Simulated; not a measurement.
# CuCeNi2, PBE: a self-consistent calculation at fixed positions

Program: an electronic-structure code (development build), plane waves with its own PAW datasets. The cell is a known structure type with other elements put in, then strained and with its atoms displaced. It was generated, and needn't be a real material.

## Input

Lengths are in Å, energies in eV and positions fractional. Keys for the starting density, mixing and convergence are left out.

```yaml
crystal:
  lattice:
    - [0.081031, 3.126312, 3.226271]
    - [3.312155, -0.054031, 3.361333]
    - [3.228255, 3.177475, 0.029869]
  atoms:
    - { symbol: Cu, position: [0.507077, 0.484678, 0.511984] }
    - { symbol: Ce, position: [0.991765, 0.990906, 0.00123] }
    - { symbol: Ni, position: [0.239095, 0.258297, 0.237496] }
    - { symbol: Ni, position: [0.758952, 0.742638, 0.75614] }
kpoints:
  mp_grid: { grid: [5, 5, 5], shift: [0.0, 0.0, 0.0] }
magnetization:
  spin_polarized: true
scf:
  occupations: { method: fermi_dirac }
hamiltonian:
  pseudopotentials: { kind: paw }
  xc: pbe
basis:
  ecutwfc: 420
```

## Result

- Free energy: -24880.6195 eV per cell, -6220.1549 eV per atom (its zero depends on the PAW datasets)
- Energy extrapolated to zero smearing: -24880.5423 eV per cell
- Valence electrons: 67
- k-points at the start of the run: 63
- Spin: collinear, with every site's spin moment under 0.01 μB

Electrons near each atom are the smooth valence density's integral over a sphere (radii in Å: Cu 1.40, Ce 1.40, Ni 1.38). The spheres may overlap, only waves up to 11 Å⁻¹ are summed, and the values aren't ionic charges.

| Atom | Electrons |
|---|---|
| Cu 1 | 18.40 |
| Ce 2 | 9.48 |
| Ni 3 | 17.52 |
| Ni 4 | 17.50 |

Long-wave Fourier components of the smooth valence density, as its integral over the cell times exp(-iG·r), in electrons:

| h k l | d, Å | Re | Im |
|---|---|---|---|
| 0 1 0 | 3.831 | -11.0 | -1.17 |
| 1 1 1 | 3.747 | -11.8 | 0.96 |
| 0 0 1 | 3.704 | -7.84 | 1.18 |
| 1 0 0 | 3.626 | -7.84 | 1.03 |
| 1 1 0 | 3.274 | -8.05 | 1.27 |
| 0 1 1 | 3.227 | -8.02 | 0.09 |
| 1 0 1 | 3.178 | -7.94 | -2.30 |
| 1 2 1 | 2.359 | 39.0 | 1.82 |
| 0 1 -1 | 2.318 | 38.2 | 1.78 |
| 1 1 2 | 2.264 | 37.5 | -0.02 |
| 1 -1 0 | 2.264 | 37.5 | -1.55 |
| 2 1 1 | 2.244 | 37.2 | 0.17 |
| 1 0 -1 | 2.242 | 37.5 | 0.20 |
| 1 2 0 | 2.013 | -9.03 | -1.43 |

This state isn't known to be the ground state. An open f shell has many self-consistent states, and a run often ends in a higher one.
